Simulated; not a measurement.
# Na2Sb2O6, Hartree-Fock: a self-consistent calculation at fixed positions

Program: an electronic-structure code (development build), plane waves with its own PAW datasets. The cell is strained, with displaced atoms. It was generated, and needn't be a real material.

## Input

Lengths are in Å, energies in eV and positions fractional. Keys for the starting density, mixing and convergence are left out.

```yaml
crystal:
  lattice:
    - [2.591255, 4.483521, 0.012318]
    - [-2.615939, 4.497772, -0.01285]
    - [0.033441, -2.994069, 5.208653]
  atoms:
    - { symbol: Na, position: [0.64719, 0.622537, 0.925369] }
    - { symbol: Na, position: [0.360854, 0.355731, 0.066915] }
    - { symbol: Sb, position: [0.853121, 0.853247, 0.51593] }
    - { symbol: Sb, position: [0.169525, 0.176807, 0.519129] }
    - { symbol: O, position: [0.819296, 0.060926, 0.320323] }
    - { symbol: O, position: [0.44816, 0.802465, 0.281719] }
    - { symbol: O, position: [0.003013, 0.429789, 0.294118] }
    - { symbol: O, position: [0.218178, 0.936892, 0.734778] }
    - { symbol: O, position: [0.535128, 0.193489, 0.70842] }
    - { symbol: O, position: [0.95886, 0.553627, 0.71443] }
kpoints:
  mp_grid: { grid: [3, 3, 2], shift: [0, 0, 0] }
magnetization:
  spin_polarized: false
scf:
  occupations: { method: fermi_dirac }
hamiltonian:
  pseudopotentials: { kind: paw }
  xc: hf
basis:
  ecutwfc: 420
```

## Result

The hybrid ran on the mesh above. Its free energy and density were then corrected to a 4×4×4 mesh, by adding the change that a PBE run showed between the two meshes.

- Free energy: -19157.6856 eV per cell, -1915.7686 eV per atom (its zero depends on the PAW datasets)
- Valence electrons: 84
- k-points at the start of the run: 10
- Spin: not polarised

Electrons near each atom are the smooth valence density's integral over a sphere (radii in Å: Na 1.40, Sb 1.40, O 0.95). The spheres may overlap, only waves up to 11 Å⁻¹ are summed, and the values aren't ionic charges.

| Atom | Electrons |
|---|---|
| Na 1 | 8.51 |
| Na 2 | 8.42 |
| Sb 3 | 14.04 |
| Sb 4 | 14.58 |
| O 5 | 6.02 |
| O 6 | 5.85 |
| O 7 | 5.95 |
| O 8 | 5.92 |
| O 9 | 6.05 |
| O 10 | 5.98 |

Long-wave Fourier components of the smooth valence density, as the integral over the cell of the density times exp(-iG·r), in electrons:

| h k l | d, Å | Re | Im |
|---|---|---|---|
| 0 0 1 | 5.208 | -17.4 | 3.35 |
| 1 0 0 | 4.328 | 5.96 | -0.31 |
| 0 1 0 | 4.328 | 4.84 | -2.11 |
| 1 1 -1 | 4.316 | 6.43 | 0.16 |
| 0 1 -1 | 3.924 | -18.1 | 0.60 |
| 1 1 0 | 3.893 | -15.0 | -1.34 |
| 1 0 -1 | 3.881 | -21.1 | -0.98 |
| 1 0 1 | 2.960 | -17.5 | -0.89 |
| 1 1 -2 | 2.947 | -16.9 | 0.79 |
| 0 1 1 | 2.942 | -19.9 | 1.87 |
| 0 0 2 | 2.604 | 1.64 | -0.64 |
| 1 -1 0 | 2.603 | 15.3 | -1.46 |
| 1 2 -1 | 2.602 | 17.1 | -3.19 |
| 2 1 -1 | 2.589 | 17.1 | -1.44 |

This state isn't known to be the ground state.
